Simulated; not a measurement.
# Ag21I7S7, a composed functional: a self-consistent calculation at fixed positions

Program: an electronic-structure code (development build), plane waves with its own PAW datasets. The cell is a slab in vacuum. It was generated, and needn't be a real material.

## Input

Lengths are in Å, energies in eV and positions fractional. Keys for the starting density, mixing and convergence are left out.

```yaml
crystal:
  lattice:
    - [4.874862, 0.0, 0.0]
    - [0.005092, -4.897121, 0.0]
    - [0.0, 0.0, 43.12749]
  atoms:
    - { symbol: Ag, position: [0.367048, 0.488418, 0.029489] }
    - { symbol: Ag, position: [0.418661, 0.53645, 0.140456] }
    - { symbol: Ag, position: [0.408132, 0.526918, 0.254014] }
    - { symbol: Ag, position: [0.414308, 0.487919, 0.368534] }
    - { symbol: Ag, position: [0.375112, 0.531243, 0.481327] }
    - { symbol: Ag, position: [0.422694, 0.522557, 0.597841] }
    - { symbol: Ag, position: [0.38574, 0.55336, 0.707301] }
    - { symbol: Ag, position: [0.519328, 0.023013, 0.071136] }
    - { symbol: Ag, position: [0.522518, 0.008541, 0.187045] }
    - { symbol: Ag, position: [0.503813, 0.010489, 0.299053] }
    - { symbol: Ag, position: [0.50081, 0.032087, 0.412686] }
    - { symbol: Ag, position: [0.535721, 0.009339, 0.524569] }
    - { symbol: Ag, position: [0.519623, 0.017554, 0.640732] }
    - { symbol: Ag, position: [0.508826, 0.044893, 0.753194] }
    - { symbol: Ag, position: [0.027963, 0.391238, 0.084946] }
    - { symbol: Ag, position: [0.00929, 0.391233, 0.200351] }
    - { symbol: Ag, position: [0.997731, 0.410115, 0.314157] }
    - { symbol: Ag, position: [0.027691, 0.412624, 0.427908] }
    - { symbol: Ag, position: [0.029975, 0.41032, 0.539386] }
    - { symbol: Ag, position: [0.007253, 0.394658, 0.652884] }
    - { symbol: Ag, position: [0.022609, 0.403273, 0.766588] }
    - { symbol: I, position: [0.957655, 0.97858, 0.026864] }
    - { symbol: I, position: [0.00398, 0.979665, 0.140324] }
    - { symbol: I, position: [0.999773, 0.98405, 0.25099] }
    - { symbol: I, position: [0.993031, 0.01979, 0.367933] }
    - { symbol: I, position: [0.00388, 0.985078, 0.482215] }
    - { symbol: I, position: [0.986329, 0.01085, 0.595504] }
    - { symbol: I, position: [0.024449, 0.011263, 0.704967] }
    - { symbol: S, position: [0.53524, 0.525138, 0.090533] }
    - { symbol: S, position: [0.535075, 0.534256, 0.200679] }
    - { symbol: S, position: [0.547832, 0.53515, 0.312928] }
    - { symbol: S, position: [0.542788, 0.552012, 0.428275] }
    - { symbol: S, position: [0.506966, 0.549823, 0.543752] }
    - { symbol: S, position: [0.52401, 0.560612, 0.65617] }
    - { symbol: S, position: [0.516318, 0.54102, 0.771082] }
kpoints:
  mp_grid: { grid: [4, 4, 1], shift: [0.0, 0.0, 0.0] }
magnetization:
  spin_polarized: false
scf:
  occupations: { method: fermi_dirac }
  lower_state_search: "off"
hamiltonian:
  pseudopotentials: { kind: paw }
  xc: { exchange: rpw86, correlation: none }
basis:
  ecutwfc: 420
```

## Result

- Free energy: -217640.3410 eV per cell, -6218.2955 eV per atom (its zero depends on the PAW datasets)
- Energy extrapolated to zero smearing: -217640.3074 eV per cell
- Valence electrons: 560
- k-points at the start of the run: 10
- Spin: not polarised

Electrons near each atom are the smooth valence density's integral over a sphere (radii in Å: Ag 1.40, I 1.40, S 1.32). The spheres may overlap, only waves up to 11 Å⁻¹ are summed, and the values aren't ionic charges.

| Atom | Electrons |
|---|---|
| Ag 1 | 17.82 |
| Ag 2 | 18.13 |
| Ag 3 | 18.03 |
| Ag 4 | 17.97 |
| Ag 5 | 18.02 |
| Ag 6 | 18.04 |
| Ag 7 | 18.08 |
| Ag 8 | 17.99 |
| Ag 9 | 18.02 |
| Ag 10 | 17.99 |
| Ag 11 | 18.00 |
| Ag 12 | 18.01 |
| Ag 13 | 18.06 |
| Ag 14 | 17.94 |
| Ag 15 | 18.00 |
| Ag 16 | 18.02 |
| Ag 17 | 18.07 |
| Ag 18 | 18.00 |
| Ag 19 | 17.99 |
| Ag 20 | 18.01 |
| Ag 21 | 17.93 |
| I 22 | 15.03 |
| I 23 | 15.10 |
| I 24 | 15.10 |
| I 25 | 15.09 |
| I 26 | 15.11 |
| I 27 | 15.10 |
| I 28 | 15.11 |
| S 29 | 5.53 |
| S 30 | 5.53 |
| S 31 | 5.53 |
| S 32 | 5.47 |
| S 33 | 5.48 |
| S 34 | 5.57 |
| S 35 | 5.27 |

Long-wave Fourier components of the smooth valence density, as its integral over the cell times exp(-iG·r), in electrons:

| h k l | d, Å | Re | Im |
|---|---|---|---|
| 0 0 1 | 43.127 | -108 | -81.4 |
| 0 0 2 | 21.564 | -29.8 | -107 |
| 0 0 3 | 14.376 | 26.9 | -67.8 |
| 0 0 4 | 10.782 | 26.4 | -13.5 |
| 0 0 5 | 8.626 | -4.33 | -8.12 |
| 0 0 6 | 7.188 | -20.2 | -21.4 |
| 0 0 7 | 6.161 | -20.9 | -42.1 |
| 0 0 8 | 5.391 | 16.9 | -47.4 |
| 0 1 0 | 4.897 | -25.3 | -53.9 |
| 1 0 0 | 4.875 | -25.0 | -58.7 |
| 0 1 1 | 4.866 | 3.41 | 13.1 |
| 0 1 -1 | 4.866 | 11.2 | 9.21 |
| 1 0 1 | 4.844 | 0.21 | 17.3 |
| 1 0 -1 | 4.844 | 10.2 | 5.98 |

This state isn't known to be the ground state.
